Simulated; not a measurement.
# Cu2As2Ag2, a composed functional: a self-consistent calculation at fixed positions

Program: an electronic-structure code (development build), plane waves with its own PAW datasets. The cell is a known structure type with other elements put in, at an estimated volume. It was generated, and needn't be a real material.

## Input

Lengths are in Å, energies in eV and positions fractional. Keys for the starting density, mixing and convergence are left out.

```yaml
crystal:
  lattice:
    - [4.015698, 0.0, 0.0]
    - [0.0, 4.015698, 0.0]
    - [0.0, 0.0, 6.324141]
  atoms:
    - { symbol: Cu, position: [0.0, 0.0, 0.0] }
    - { symbol: Cu, position: [0.5, 0.5, 0.0] }
    - { symbol: As, position: [0.5, 0.0, 0.665] }
    - { symbol: As, position: [0.0, 0.5, 0.335] }
    - { symbol: Ag, position: [0.5, 0.0, 0.25] }
    - { symbol: Ag, position: [0.0, 0.5, 0.75] }
kpoints:
  mp_grid: { grid: [5, 5, 3], shift: [0.0, 0.0, 0.5] }
magnetization:
  spin_polarized: false
scf:
  occupations: { method: cold, width: 0.0354 }
  lower_state_search: "off"
hamiltonian:
  pseudopotentials: { kind: paw }
  xc: { exchange: slater, correlation: lda }
basis:
  ecutwfc: 420
```

## Result

- Free energy: -37573.2692 eV per cell, -6262.2115 eV per atom (its zero depends on the PAW datasets)
- Energy extrapolated to zero smearing: -37573.2691 eV per cell
- Valence electrons: 106
- k-points at the start of the run: 12
- Spin: not polarised

Electrons near each atom are the smooth valence density's integral over a sphere (radii in Å: Cu 1.40, As 1.40, Ag 1.40). The spheres may overlap, only waves up to 11 Å⁻¹ are summed, and the values aren't ionic charges.

| Atom | Electrons |
|---|---|
| Cu 1 | 18.47 |
| Cu 2 | 18.47 |
| As 3 | 13.76 |
| As 4 | 13.76 |
| Ag 5 | 18.26 |
| Ag 6 | 18.26 |

Long-wave Fourier components of the smooth valence density, as its integral over the cell times exp(-iG·r), in electrons:

| h k l | d, Å | Re | Im |
|---|---|---|---|
| 0 0 1 | 6.324 | 21.8 | 0.00 |
| 0 1 1 | 3.390 | 0.00 | -8.77 |
| 0 1 -1 | 3.390 | 0.00 | 8.77 |
| 1 0 1 | 3.390 | 0.00 | 8.77 |
| 1 0 -1 | 3.390 | 0.00 | -8.77 |
| 0 0 2 | 3.162 | -6.32 | 0.00 |
| 1 1 0 | 2.840 | -15.0 | 0.00 |
| 1 -1 0 | 2.840 | -15.0 | 0.00 |
| 1 1 1 | 2.590 | 36.1 | 0.00 |
| 1 1 -1 | 2.590 | 36.1 | 0.00 |
| 1 -1 1 | 2.590 | 36.1 | 0.00 |
| 1 -1 -1 | 2.590 | 36.1 | 0.00 |
| 0 1 2 | 2.484 | 0.00 | -15.3 |
| 0 1 -2 | 2.484 | 0.00 | 15.3 |

This state isn't known to be the ground state.
